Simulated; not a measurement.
# KCrF5SCs2, PBEsol +U: a self-consistent calculation at fixed positions

Program: an electronic-structure code (development build), plane waves with its own PAW datasets. The cell is a crystal's, with a point defect. It was generated, and needn't be a real material.

## Input

Lengths are in Å, energies in eV and positions fractional. Keys for the starting density, mixing and convergence are left out.

```yaml
crystal:
  lattice:
    - [0.056651, 4.701538, 4.748329]
    - [4.566505, 0.100251, 4.70473]
    - [4.551145, 4.642578, 0.115611]
  atoms:
    - { symbol: K, position: [0.488126, 0.489197, 0.514648] }
    - { symbol: Cr, position: [0.015699, 0.992527, 0.998495], spin: 3.0 }
    - { symbol: F, position: [0.79162, 0.197634, 0.207465] }
    - { symbol: F, position: [0.215502, 0.775925, 0.214108] }
    - { symbol: F, position: [0.215205, 0.794686, 0.771473] }
    - { symbol: S, position: [0.788198, 0.213318, 0.793042] }
    - { symbol: F, position: [0.202917, 0.22443, 0.785373] }
    - { symbol: F, position: [0.785125, 0.802025, 0.203957] }
    - { symbol: Cs, position: [0.238299, 0.24877, 0.263292] }
    - { symbol: Cs, position: [0.757582, 0.76606, 0.73761] }
kpoints:
  mp_grid: { grid: [4, 4, 4], shift: [0.5, 0.0, 0.0] }
magnetization:
  spin_polarized: true
scf:
  occupations: { method: fermi_dirac }
  lower_state_search: "off"
hamiltonian:
  pseudopotentials: { kind: paw }
  xc: pbesol
  hubbard:
    projectors: all-electron-ortho-atomic
    sites: [{ species: Cr, l: d, u_eff: 1.06 }]
basis:
  ecutwfc: 420
```

## Result

- Free energy: -20932.1269 eV per cell, -2093.2127 eV per atom (its zero depends on the PAW datasets)
- Energy extrapolated to zero smearing: -20932.0834 eV per cell
- Valence electrons: 82
- k-points at the start of the run: 32
- Spin: collinear
- Total spin moment of the cell: about 2.0 μB

Electrons near each atom are the smooth valence density's integral over a sphere (radii in Å: K 1.40, Cr 1.40, F 0.96, S 1.32, Cs 1.40). The spheres may overlap, only waves up to 11 Å⁻¹ are summed, and the values aren't ionic charges. The spin moments are the program's own, from other spheres that don't overlap.

| Atom | Electrons | Spin moment, μB |
|---|---|---|
| K 1 | 7.91 | 0.00 |
| Cr 2 | 14.48 | 1.93 |
| F 3 | 6.71 | 0.02 |
| F 4 | 6.70 | 0.01 |
| F 5 | 6.70 | 0.02 |
| S 6 | 5.54 | -0.21 |
| F 7 | 6.69 | 0.01 |
| F 8 | 6.68 | 0.00 |
| Cs 9 | 6.69 | -0.01 |
| Cs 10 | 6.69 | -0.01 |

Eigenvalues of the Hubbard occupation matrices (spin up; spin down):

- Cr 2 3d: 0.28 0.46 0.79 0.82 0.98; 0.11 0.17 0.17 0.22 0.35

Long-wave Fourier components of the smooth valence density, as its integral over the cell times exp(-iG·r), in electrons:

| h k l | d, Å | Re | Im |
|---|---|---|---|
| 1 1 1 | 5.422 | 14.1 | -2.35 |
| 1 0 0 | 5.333 | 14.4 | -3.41 |
| 0 1 0 | 5.270 | 14.6 | 1.75 |
| 0 0 1 | 5.247 | 12.4 | -0.78 |
| 1 1 0 | 4.666 | 19.5 | 1.60 |
| 1 0 1 | 4.620 | 23.1 | -0.35 |
| 0 1 1 | 4.530 | 19.5 | -0.42 |
| 2 1 1 | 3.341 | 16.0 | -1.69 |
| 1 2 1 | 3.276 | 11.1 | 0.70 |
| 1 1 2 | 3.248 | 15.7 | -3.07 |
| 0 1 -1 | 3.228 | 15.2 | 2.27 |
| 1 0 -1 | 3.225 | 10.1 | 0.85 |
| 1 -1 0 | 3.221 | 15.3 | 0.20 |
| 2 2 1 | 2.845 | 3.57 | -3.89 |

This state isn't known to be the ground state.
